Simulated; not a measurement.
# Na2O9Ge2Ta2, PBE: a self-consistent calculation at fixed positions

Program: an electronic-structure code (development build), plane waves with its own PAW datasets. The cell is a crystal's, with a point defect. It was generated, and needn't be a real material.

## Input

Lengths are in Å, energies in eV and positions fractional. Keys for the starting density, mixing and convergence are left out.

```yaml
crystal:
  lattice:
    - [3.289454, 4.413042, -0.01085]
    - [3.481446, -4.560395, -0.054114]
    - [3.138743, -0.099595, -6.772393]
  atoms:
    - { symbol: Na, position: [0.317772, 0.681225, 0.251524] }
    - { symbol: Na, position: [0.675567, 0.318164, 0.751053] }
    - { symbol: O, position: [0.929321, 0.047015, 0.75682] }
    - { symbol: Ge, position: [0.311048, 0.678525, 0.749247] }
    - { symbol: Ge, position: [0.671759, 0.315207, 0.256133] }
    - { symbol: O, position: [0.637623, 0.731216, 0.590582] }
    - { symbol: O, position: [0.254085, 0.35821, 0.905231] }
    - { symbol: O, position: [0.363757, 0.257873, 0.399682] }
    - { symbol: O, position: [0.729989, 0.634852, 0.093438] }
    - { symbol: Ta, position: [0.001071, 0.999956, 0.000356] }
    - { symbol: Ta, position: [0.003997, 0.012933, 0.491297] }
    - { symbol: O, position: [0.295963, 0.893312, 0.888678] }
    - { symbol: O, position: [0.104507, 0.706911, 0.608851] }
    - { symbol: O, position: [0.724071, 0.110587, 0.103281] }
    - { symbol: O, position: [0.892611, 0.304738, 0.391179] }
kpoints:
  mp_grid: { grid: [4, 4, 3], shift: [0.0, 0.0, 0.0] }
magnetization:
  spin_polarized: false
scf:
  occupations: { method: fermi_dirac }
  lower_state_search: "off"
hamiltonian:
  pseudopotentials: { kind: paw }
  xc: pbe
basis:
  ecutwfc: 420
```

## Result

- Free energy: -36541.0792 eV per cell, -2436.0719 eV per atom (its zero depends on the PAW datasets)
- Energy extrapolated to zero smearing: -36541.0225 eV per cell
- Valence electrons: 126
- k-points at the start of the run: 26
- Spin: not polarised

Electrons near each atom are the smooth valence density's integral over a sphere (radii in Å: Na 1.40, O 0.95, Ge 1.40, Ta 1.40). The spheres may overlap, only waves up to 11 Å⁻¹ are summed, and the values aren't ionic charges.

| Atom | Electrons |
|---|---|
| Na 1 | 8.31 |
| Na 2 | 8.34 |
| O 3 | 5.79 |
| Ge 4 | 14.67 |
| Ge 5 | 14.87 |
| O 6 | 5.76 |
| O 7 | 5.80 |
| O 8 | 5.92 |
| O 9 | 5.76 |
| Ta 10 | 11.92 |
| Ta 11 | 11.68 |
| O 12 | 5.77 |
| O 13 | 5.80 |
| O 14 | 5.78 |
| O 15 | 5.81 |

Long-wave Fourier components of the smooth valence density, as its integral over the cell times exp(-iG·r), in electrons:

| h k l | d, Å | Re | Im |
|---|---|---|---|
| 0 0 1 | 6.742 | -0.12 | 5.04 |
| 0 1 0 | 5.136 | 5.65 | -2.62 |
| 0 1 1 | 5.076 | -13.3 | 4.93 |
| 1 0 0 | 4.970 | 5.80 | 1.59 |
| 1 0 1 | 4.881 | 13.9 | 5.25 |
| 1 -1 0 | 4.483 | -2.07 | 3.21 |
| 1 -1 -1 | 3.749 | 8.40 | -1.62 |
| 1 -1 1 | 3.718 | -6.77 | 3.38 |
| 0 1 -1 | 3.513 | 19.5 | -3.92 |
| 1 0 -1 | 3.471 | -17.2 | -4.59 |
| 0 1 2 | 3.456 | 42.5 | 2.28 |
| 1 1 1 | 3.382 | -0.65 | 4.63 |
| 1 0 2 | 3.381 | 41.0 | -0.30 |
| 0 0 2 | 3.371 | -13.4 | 2.41 |

This state isn't known to be the ground state.
